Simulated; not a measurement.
# Mg8Ca4, PBE: a self-consistent calculation at fixed positions

Program: an electronic-structure code (development build), plane waves with its own PAW datasets. The cell matches entry 1536923 of the Crystallography Open Database, at 1.027 times its volume per atom.

## Input

Lengths are in Å, energies in eV and positions fractional. Keys for the starting density, mixing and convergence are left out.

```yaml
crystal:
  lattice:
    - [3.153862, 5.462646, 0.0]
    - [-3.153862, 5.462646, 0.0]
    - [0.0, 0.0, 10.2326]
  atoms:
    - { symbol: Mg, position: [0.0, 0.0, 0.0] }
    - { symbol: Mg, position: [0.0, 0.0, 0.5] }
    - { symbol: Mg, position: [0.83119, 0.83119, 0.25] }
    - { symbol: Mg, position: [0.16881, 0.66238, 0.75] }
    - { symbol: Mg, position: [0.33762, 0.83119, 0.25] }
    - { symbol: Mg, position: [0.16881, 0.16881, 0.75] }
    - { symbol: Mg, position: [0.83119, 0.33762, 0.25] }
    - { symbol: Mg, position: [0.66238, 0.16881, 0.75] }
    - { symbol: Ca, position: [0.3333, 0.3334, 0.06193] }
    - { symbol: Ca, position: [0.6666, 0.6667, 0.56193] }
    - { symbol: Ca, position: [0.3333, 0.3334, 0.43807] }
    - { symbol: Ca, position: [0.6667, 0.6667, 0.93807] }
kpoints:
  mp_grid: { grid: [4, 4, 2], shift: [0.0, 0.0, 0.0] }
magnetization:
  spin_polarized: false
scf:
  occupations: { method: fermi_dirac }
  lower_state_search: "off"
hamiltonian:
  pseudopotentials: { kind: paw }
  xc: pbe
basis:
  ecutwfc: 420
```

## Result

- Free energy: -22659.2693 eV per cell, -1888.2724 eV per atom (its zero depends on the PAW datasets)
- Energy extrapolated to zero smearing: -22659.1035 eV per cell
- Valence electrons: 120
- k-points at the start of the run: 14
- Spin: not polarised

Electrons near each atom are the smooth valence density's integral over a sphere (radii in Å: Mg 1.40, Ca 1.40). The spheres may overlap, only waves up to 11 Å⁻¹ are summed, and the values aren't ionic charges.

| Atom | Electrons |
|---|---|
| Mg 1 | 8.85 |
| Mg 2 | 8.85 |
| Mg 3 | 8.85 |
| Mg 4 | 8.85 |
| Mg 5 | 8.85 |
| Mg 6 | 8.85 |
| Mg 7 | 8.85 |
| Mg 8 | 8.85 |
| Ca 9 | 8.34 |
| Ca 10 | 8.34 |
| Ca 11 | 8.34 |
| Ca 12 | 8.34 |

Long-wave Fourier components of the smooth valence density, as its integral over the cell times exp(-iG·r), in electrons:

| h k l | d, Å | Re | Im |
|---|---|---|---|
| 0 1 0 | 5.463 | 9.48 | 0.01 |
| 1 0 0 | 5.463 | 9.48 | 0.00 |
| 1 1 0 | 5.463 | 9.48 | 0.00 |
| 0 0 2 | 5.116 | -12.3 | 0.00 |
| 0 1 1 | 4.819 | 5.23 | 0.00 |
| 0 1 -1 | 4.819 | -5.23 | 0.00 |
| 1 0 1 | 4.819 | 5.24 | 0.00 |
| 1 0 -1 | 4.819 | -5.23 | 0.00 |
| 1 1 1 | 4.819 | -5.24 | 0.00 |
| 1 1 -1 | 4.819 | 5.23 | 0.00 |
| 0 1 2 | 3.734 | -0.76 | 0.00 |
| 0 1 -2 | 3.734 | -0.76 | 0.00 |
| 1 0 2 | 3.734 | -0.76 | 0.00 |
| 1 0 -2 | 3.734 | -0.75 | 0.00 |

This state isn't known to be the ground state.
